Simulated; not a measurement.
# RbBrN2, a composed functional: a self-consistent calculation at fixed positions

Program: an electronic-structure code (development build), plane waves with its own PAW datasets. The system is an isolated atom, molecule or cluster in a periodic box.

## Input

Lengths are in Å, energies in eV and positions fractional. Keys for the starting density, mixing and convergence are left out.

```yaml
crystal:
  lattice:
    - [17.321899, 0.0, 0.0]
    - [0.0, 17.321899, 0.0]
    - [0.0, 0.0, 17.321899]
  atoms:
    - { symbol: Rb, position: [0.5, 0.5, 0.5] }
    - { symbol: Br, position: [0.688814199, 0.5, 0.577568047] }
    - { symbol: "N", position: [0.43112977, 0.619286738, 0.556586097] }
    - { symbol: "N", position: [0.43112977, 0.380713262, 0.556586097] }
kpoints:
  mp_grid: { grid: [1, 1, 1], shift: [0.0, 0.0, 0.0] }
magnetization:
  spin_polarized: false
scf:
  occupations: { method: gaussian, width: 0.0884 }
  lower_state_search: "off"
hamiltonian:
  pseudopotentials: { kind: paw }
  xc: { exchange: r2scan, correlation: pbe }
basis:
  ecutwfc: 500
```

## Result

- Free energy: -6824.2346 eV per cell, -1706.0587 eV per atom (its zero depends on the PAW datasets)
- Energy extrapolated to zero smearing: -6824.1081 eV per cell
- Valence electrons: 26
- k-points at the start of the run: 1
- Spin: not polarised

Electrons near each atom are the smooth valence density's integral over a sphere (radii in Å: Rb 1.40, Br 1.40, N 1.02). The spheres may overlap, only waves up to 11 Å⁻¹ are summed, and the values aren't ionic charges.

| Atom | Electrons |
|---|---|
| Rb 1 | 7.49 |
| Br 2 | 5.91 |
| N 3 | 4.13 |
| N 4 | 4.13 |

Long-wave Fourier components of the smooth valence density, as its integral over the cell times exp(-iG·r), in electrons:

| h k l | d, Å | Re | Im |
|---|---|---|---|
| 0 0 1 | 17.322 | -24.0 | 6.90 |
| 0 1 0 | 17.322 | -22.7 | 0.00 |
| 1 0 0 | 17.322 | -20.1 | 2.32 |
| 0 1 1 | 12.248 | 21.0 | -5.82 |
| 0 1 -1 | 12.248 | 21.0 | 5.82 |
| 1 0 1 | 12.248 | 17.3 | -6.13 |
| 1 0 -1 | 12.248 | 20.3 | 2.70 |
| 1 1 0 | 12.248 | 17.2 | -3.32 |
| 1 -1 0 | 12.248 | 17.2 | -3.32 |
| 1 1 1 | 10.001 | -14.3 | 6.15 |
| 1 1 -1 | 10.001 | -18.0 | -0.84 |
| 1 -1 1 | 10.001 | -14.3 | 6.15 |
| 1 -1 -1 | 10.001 | -18.0 | -0.84 |
| 0 0 2 | 8.661 | 18.7 | -11.8 |

This state isn't known to be the ground state.
